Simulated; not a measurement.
# PdS2Cr, PBE: a self-consistent calculation at fixed positions

Program: an electronic-structure code (development build), plane waves with its own PAW datasets. The cell is a known structure type with other elements put in, then strained and with its atoms displaced. It was generated, and needn't be a real material.

## Input

Lengths are in Å, energies in eV and positions fractional. Keys for the starting density, mixing and convergence are left out.

```yaml
crystal:
  lattice:
    - [1.645607, 2.849823, -0.005559]
    - [-1.691679, 2.876422, -0.038876]
    - [0.080712, -1.959071, 6.442494]
  atoms:
    - { symbol: Pd, position: [0.080607, 0.926966, 0.01209] }
    - { symbol: S, position: [0.150942, 0.136431, 0.421534] }
    - { symbol: S, position: [0.269763, 0.24543, 0.762957] }
    - { symbol: Cr, position: [0.828658, 0.875628, 0.569617] }
kpoints:
  mp_grid: { grid: [6, 6, 3], shift: [0.0, 0.5, 0.0] }
magnetization:
  spin_polarized: false
scf:
  occupations: { method: fermi_dirac }
  lower_state_search: "off"
hamiltonian:
  pseudopotentials: { kind: paw }
  xc: pbe
basis:
  ecutwfc: 420
```

## Result

- Free energy: -12154.3687 eV per cell, -3038.5922 eV per atom (its zero depends on the PAW datasets)
- Energy extrapolated to zero smearing: -12154.3123 eV per cell
- Valence electrons: 44
- k-points at the start of the run: 54
- Spin: not polarised

Electrons near each atom are the smooth valence density's integral over a sphere (radii in Å: Pd 1.40, S 1.32, Cr 1.40). The spheres may overlap, only waves up to 11 Å⁻¹ are summed, and the values aren't ionic charges.

| Atom | Electrons |
|---|---|
| Pd 1 | 17.23 |
| S 2 | 5.97 |
| S 3 | 5.87 |
| Cr 4 | 14.61 |

Long-wave Fourier components of the smooth valence density, as its integral over the cell times exp(-iG·r), in electrons:

| h k l | d, Å | Re | Im |
|---|---|---|---|
| 0 0 1 | 6.426 | 0.76 | 6.67 |
| 0 0 2 | 3.213 | 17.2 | -6.52 |
| 0 1 0 | 2.860 | 18.2 | 7.26 |
| 1 1 -1 | 2.838 | 18.8 | -2.43 |
| 1 0 0 | 2.836 | 15.1 | -1.56 |
| 0 1 -1 | 2.799 | 3.53 | -0.86 |
| 1 0 -1 | 2.737 | 6.84 | -11.1 |
| 1 1 0 | 2.733 | 5.54 | 6.07 |
| 1 1 -2 | 2.478 | 2.28 | 3.72 |
| 1 0 1 | 2.472 | 1.74 | -9.77 |
| 0 1 1 | 2.459 | 1.42 | 1.51 |
| 0 1 -2 | 2.348 | 6.27 | 13.0 |
| 1 0 -2 | 2.288 | 5.02 | 3.95 |
| 1 1 1 | 2.282 | 7.18 | -8.55 |

This state isn't known to be the ground state.
